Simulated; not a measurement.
# F5In2, a composed functional: a self-consistent calculation at fixed positions

Program: an electronic-structure code (development build), plane waves with its own PAW datasets. The cell is a crystal's, with a point defect. It was generated, and needn't be a real material.

## Input

Lengths are in Å, energies in eV and positions fractional. Keys for the starting density, mixing and convergence are left out.

```yaml
crystal:
  lattice:
    - [1.399744, -4.449487, 0.116835]
    - [-0.030673, 2.546613, -4.021521]
    - [6.160068, 4.452383, -0.055865]
  atoms:
    - { symbol: F, position: [0.80167, 0.758079, 0.78787] }
    - { symbol: F, position: [0.692753, 0.143606, 0.764428] }
    - { symbol: F, position: [0.155295, 0.249626, 0.216815] }
    - { symbol: F, position: [0.743692, 0.701413, 0.238172] }
    - { symbol: F, position: [0.335121, 0.873384, 0.246658] }
    - { symbol: In, position: [0.954839, 0.974911, 0.983744] }
    - { symbol: In, position: [0.438574, 0.458223, 0.473951] }
kpoints:
  mp_grid: { grid: [5, 5, 3], shift: [0.0, 0.5, 0.0] }
magnetization:
  spin_polarized: false
scf:
  occupations: { method: fermi_dirac }
  lower_state_search: "off"
hamiltonian:
  pseudopotentials: { kind: paw }
  xc: { exchange: slater, correlation: pbe }
basis:
  ecutwfc: 420
```

## Result

- Free energy: -14721.1623 eV per cell, -2103.0232 eV per atom (its zero depends on the PAW datasets)
- Energy extrapolated to zero smearing: -14721.1238 eV per cell
- Valence electrons: 61
- k-points at the start of the run: 38
- Spin: not polarised

Electrons near each atom are the smooth valence density's integral over a sphere (radii in Å: F 0.96, In 1.40). The spheres may overlap, only waves up to 11 Å⁻¹ are summed, and the values aren't ionic charges.

| Atom | Electrons |
|---|---|
| F 1 | 6.73 |
| F 2 | 6.66 |
| F 3 | 6.62 |
| F 4 | 6.63 |
| F 5 | 6.57 |
| In 6 | 11.85 |
| In 7 | 11.11 |

Long-wave Fourier components of the smooth valence density, as its integral over the cell times exp(-iG·r), in electrons:

| h k l | d, Å | Re | Im |
|---|---|---|---|
| 0 0 1 | 7.092 | 4.31 | -7.66 |
| 1 -1 -1 | 4.048 | 2.11 | 5.96 |
| 0 1 0 | 3.960 | 6.73 | 4.52 |
| 1 0 0 | 3.880 | 0.13 | 6.49 |
| 1 -1 0 | 3.849 | 22.5 | 2.73 |
| 0 1 1 | 3.761 | 19.8 | 7.73 |
| 1 0 -1 | 3.703 | 33.0 | 4.92 |
| 0 0 2 | 3.546 | -12.3 | 4.59 |
| 1 -1 -2 | 3.256 | 10.5 | -1.60 |
| 0 1 -1 | 3.217 | 13.2 | -0.02 |
| 1 0 1 | 3.167 | 0.47 | 7.92 |
| 1 -1 1 | 2.965 | 2.09 | -4.52 |
| 0 1 2 | 2.919 | -7.95 | -5.23 |
| 1 0 -2 | 2.897 | 5.00 | -5.46 |

This state isn't known to be the ground state.
